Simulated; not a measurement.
# K2Sn2Sb2, a composed functional: a self-consistent calculation at fixed positions

Program: an electronic-structure code (development build), plane waves with its own PAW datasets. The cell is strained, with displaced atoms. It was generated, and needn't be a real material.

## Input

Lengths are in Å, energies in eV and positions fractional. Keys for the starting density, mixing and convergence are left out.

```yaml
crystal:
  lattice:
    - [2.2701, 3.836195, -0.067921]
    - [-2.029033, 3.697015, -0.077817]
    - [0.029895, -0.254185, 13.618168]
  atoms:
    - { symbol: K, position: [0.340279, 0.339591, 0.706023] }
    - { symbol: K, position: [0.629384, 0.711555, 0.202376] }
    - { symbol: Sn, position: [0.99319, 0.022222, 0.003157] }
    - { symbol: Sn, position: [0.008955, 0.993049, 0.507645] }
    - { symbol: Sb, position: [0.317947, 0.348478, 0.367618] }
    - { symbol: Sb, position: [0.712172, 0.636116, 0.889084] }
kpoints:
  mp_grid: { grid: [5, 5, 2], shift: [0.5, 0.5, 0.5] }
magnetization:
  spin_polarized: false
scf:
  occupations: { method: fermi_dirac, width: 0.144 }
  lower_state_search: "off"
hamiltonian:
  pseudopotentials: { kind: paw }
  xc: { exchange: r2scan, correlation: pbe }
basis:
  ecutwfc: 500
```

## Result

- Free energy: -28160.6316 eV per cell, -4693.4386 eV per atom (its zero depends on the PAW datasets)
- Energy extrapolated to zero smearing: -28160.6159 eV per cell
- Valence electrons: 76
- k-points at the start of the run: 25
- Spin: not polarised

Electrons near each atom are the smooth valence density's integral over a sphere (radii in Å: K 1.40, Sn 1.40, Sb 1.40). The spheres may overlap, only waves up to 11 Å⁻¹ are summed, and the values aren't ionic charges.

| Atom | Electrons |
|---|---|
| K 1 | 7.83 |
| K 2 | 7.86 |
| Sn 3 | 12.17 |
| Sn 4 | 12.04 |
| Sb 5 | 13.04 |
| Sb 6 | 13.14 |

Long-wave Fourier components of the smooth valence density, as its integral over the cell times exp(-iG·r), in electrons:

| h k l | d, Å | Re | Im |
|---|---|---|---|
| 0 0 1 | 13.611 | 1.56 | -1.00 |
| 0 0 2 | 6.805 | 12.8 | 16.5 |
| 0 0 3 | 4.537 | 3.26 | 3.57 |
| 1 0 0 | 3.836 | 5.25 | -0.18 |
| 1 1 0 | 3.759 | 2.15 | -0.24 |
| 1 0 -1 | 3.705 | 5.32 | 15.0 |
| 1 0 1 | 3.679 | -3.82 | 20.3 |
| 1 1 -1 | 3.659 | -3.54 | -17.1 |
| 0 1 0 | 3.628 | 1.59 | -0.76 |
| 1 1 1 | 3.588 | 0.81 | -15.1 |
| 0 1 -1 | 3.527 | 0.28 | 14.0 |
| 0 1 1 | 3.485 | -1.75 | 11.3 |
| 0 0 4 | 3.403 | 3.36 | 9.14 |
| 1 0 -2 | 3.361 | 24.1 | 6.89 |

This state isn't known to be the ground state.
